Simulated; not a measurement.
# SrBi2O6, a composed functional: a self-consistent calculation at fixed positions

Program: an electronic-structure code (development build), plane waves with its own PAW datasets. The cell is a slab in vacuum. It was generated, and needn't be a real material.

## Input

Lengths are in Å, energies in eV and positions fractional. Keys for the starting density, mixing and convergence are left out.

```yaml
crystal:
  lattice:
    - [5.382056, 0.0, 0.0]
    - [-0.129238, -5.427808, 0.0]
    - [0.0, 0.0, 20.35146249]
  atoms:
    - { symbol: Sr, position: [0.983621, 0.098394, 0.42328219] }
    - { symbol: Bi, position: [0.502353, 0.551356, 0.4972228] }
    - { symbol: Bi, position: [0.535751, 0.057458, 0.5823396] }
    - { symbol: O, position: [0.276721, 0.754258, 0.56101678] }
    - { symbol: O, position: [0.284818, 0.706072, 0.42763376] }
    - { symbol: O, position: [0.328157, 0.237345, 0.50618829] }
    - { symbol: O, position: [0.711013, 0.464159, 0.4176604] }
    - { symbol: O, position: [0.708847, 0.886037, 0.51077634] }
    - { symbol: O, position: [0.722655, 0.380237, 0.57010261] }
kpoints:
  mp_grid: { grid: [4, 4, 1], shift: [0.0, 0.0, 0.0] }
magnetization:
  spin_polarized: false
scf:
  occupations: { method: cold, width: 0.0354 }
  lower_state_search: "off"
hamiltonian:
  pseudopotentials: { kind: paw }
  xc: { exchange: r2scan, correlation: pbesol }
efield:
  axis: 3
  dipole_correction: true
basis:
  ecutwfc: 500
```

## Result

- Free energy: -31825.0563 eV per cell, -3536.1174 eV per atom (its zero depends on the PAW datasets)
- Energy extrapolated to zero smearing: -31825.0563 eV per cell
- Valence electrons: 76
- k-points at the start of the run: 10
- Spin: not polarised

Electrons near each atom are the smooth valence density's integral over a sphere (radii in Å: Sr 1.40, Bi 1.40, O 0.95). The spheres may overlap, only waves up to 11 Å⁻¹ are summed, and the values aren't ionic charges.

| Atom | Electrons |
|---|---|
| Sr 1 | 7.93 |
| Bi 2 | 13.36 |
| Bi 3 | 13.09 |
| O 4 | 5.57 |
| O 5 | 5.53 |
| O 6 | 5.80 |
| O 7 | 5.59 |
| O 8 | 5.79 |
| O 9 | 5.68 |

Long-wave Fourier components of the smooth valence density, as its integral over the cell times exp(-iG·r), in electrons:

| h k l | d, Å | Re | Im |
|---|---|---|---|
| 0 0 1 | 20.352 | -69.7 | 2.36 |
| 0 0 2 | 10.176 | 52.8 | -4.18 |
| 0 0 3 | 6.784 | -30.5 | 5.19 |
| 0 1 0 | 5.428 | -0.73 | -0.53 |
| 1 0 0 | 5.380 | -24.3 | 3.99 |
| 0 1 1 | 5.245 | 2.94 | 4.84 |
| 0 1 -1 | 5.245 | 0.03 | -4.91 |
| 1 0 1 | 5.202 | 21.8 | -11.5 |
| 1 0 -1 | 5.202 | 23.9 | 5.02 |
| 0 0 4 | 5.088 | 9.28 | -5.46 |
| 0 1 2 | 4.789 | -5.80 | -6.67 |
| 0 1 -2 | 4.789 | -0.98 | 9.58 |
| 1 0 2 | 4.756 | -17.2 | 15.1 |
| 1 0 -2 | 4.756 | -20.9 | -12.7 |

This state isn't known to be the ground state.
